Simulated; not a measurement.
# Cd4As6I2, PBE: a self-consistent calculation at fixed positions

Program: an electronic-structure code (development build), plane waves with its own PAW datasets. The cell is strained, with displaced atoms. It was generated, and needn't be a real material.

## Input

Lengths are in Å, energies in eV and positions fractional. Keys for the starting density, mixing and convergence are left out.

```yaml
crystal:
  lattice:
    - [4.183482, 4.781652, -0.004823]
    - [4.104702, -4.712381, -0.167063]
    - [1.603083, -0.120089, -7.979096]
  atoms:
    - { symbol: Cd, position: [0.348041, 0.132988, 0.708751] }
    - { symbol: Cd, position: [0.901079, 0.590792, 0.796477] }
    - { symbol: Cd, position: [0.637803, 0.905701, 0.270986] }
    - { symbol: Cd, position: [0.096008, 0.389793, 0.212662] }
    - { symbol: As, position: [0.151936, 0.097261, 0.0291] }
    - { symbol: As, position: [0.926786, 0.835877, 0.465715] }
    - { symbol: As, position: [0.828327, 0.959908, 0.969787] }
    - { symbol: As, position: [0.072511, 0.156604, 0.536731] }
    - { symbol: As, position: [0.796375, 0.212255, 0.720805] }
    - { symbol: As, position: [0.268451, 0.78823, 0.217227] }
    - { symbol: I, position: [0.357425, 0.633681, 0.757147] }
    - { symbol: I, position: [0.625354, 0.39831, 0.261939] }
kpoints:
  mp_grid: { grid: [3, 3, 3], shift: [0.0, 0.0, 0.5] }
magnetization:
  spin_polarized: false
scf:
  occupations: { method: fermi_dirac }
  lower_state_search: "off"
hamiltonian:
  pseudopotentials: { kind: paw }
  xc: pbe
basis:
  ecutwfc: 420
```

## Result

- Free energy: -77180.8023 eV per cell, -6431.7335 eV per atom (its zero depends on the PAW datasets)
- Energy extrapolated to zero smearing: -77180.8001 eV per cell
- Valence electrons: 204
- k-points at the start of the run: 14
- Spin: not polarised

Electrons near each atom are the smooth valence density's integral over a sphere (radii in Å: Cd 1.40, As 1.40, I 1.40). The spheres may overlap, only waves up to 11 Å⁻¹ are summed, and the values aren't ionic charges.

| Atom | Electrons |
|---|---|
| Cd 1 | 18.79 |
| Cd 2 | 18.70 |
| Cd 3 | 18.87 |
| Cd 4 | 18.77 |
| As 5 | 14.24 |
| As 6 | 14.07 |
| As 7 | 14.28 |
| As 8 | 14.46 |
| As 9 | 14.25 |
| As 10 | 14.01 |
| I 11 | 15.10 |
| I 12 | 15.09 |

Long-wave Fourier components of the smooth valence density, as its integral over the cell times exp(-iG·r), in electrons:

| h k l | d, Å | Re | Im |
|---|---|---|---|
| 0 0 1 | 7.941 | 2.52 | -0.34 |
| 1 0 0 | 6.229 | 28.2 | -1.32 |
| 0 1 0 | 6.087 | 20.9 | -6.82 |
| 0 1 1 | 5.333 | 8.56 | 2.11 |
| 1 0 1 | 5.288 | 3.62 | 4.39 |
| 1 -1 0 | 4.745 | 9.18 | 10.1 |
| 1 0 -1 | 4.588 | -0.51 | -9.66 |
| 0 1 -1 | 4.448 | -12.8 | 4.85 |
| 1 -1 -1 | 4.136 | -27.3 | 5.47 |
| 1 1 0 | 4.045 | -9.38 | -5.95 |
| 1 -1 1 | 4.013 | 17.4 | 7.26 |
| 1 1 1 | 3.971 | -1.59 | 0.09 |
| 0 0 2 | 3.970 | -58.9 | -8.19 |
| 0 1 2 | 3.650 | 14.4 | -8.42 |

This state isn't known to be the ground state.
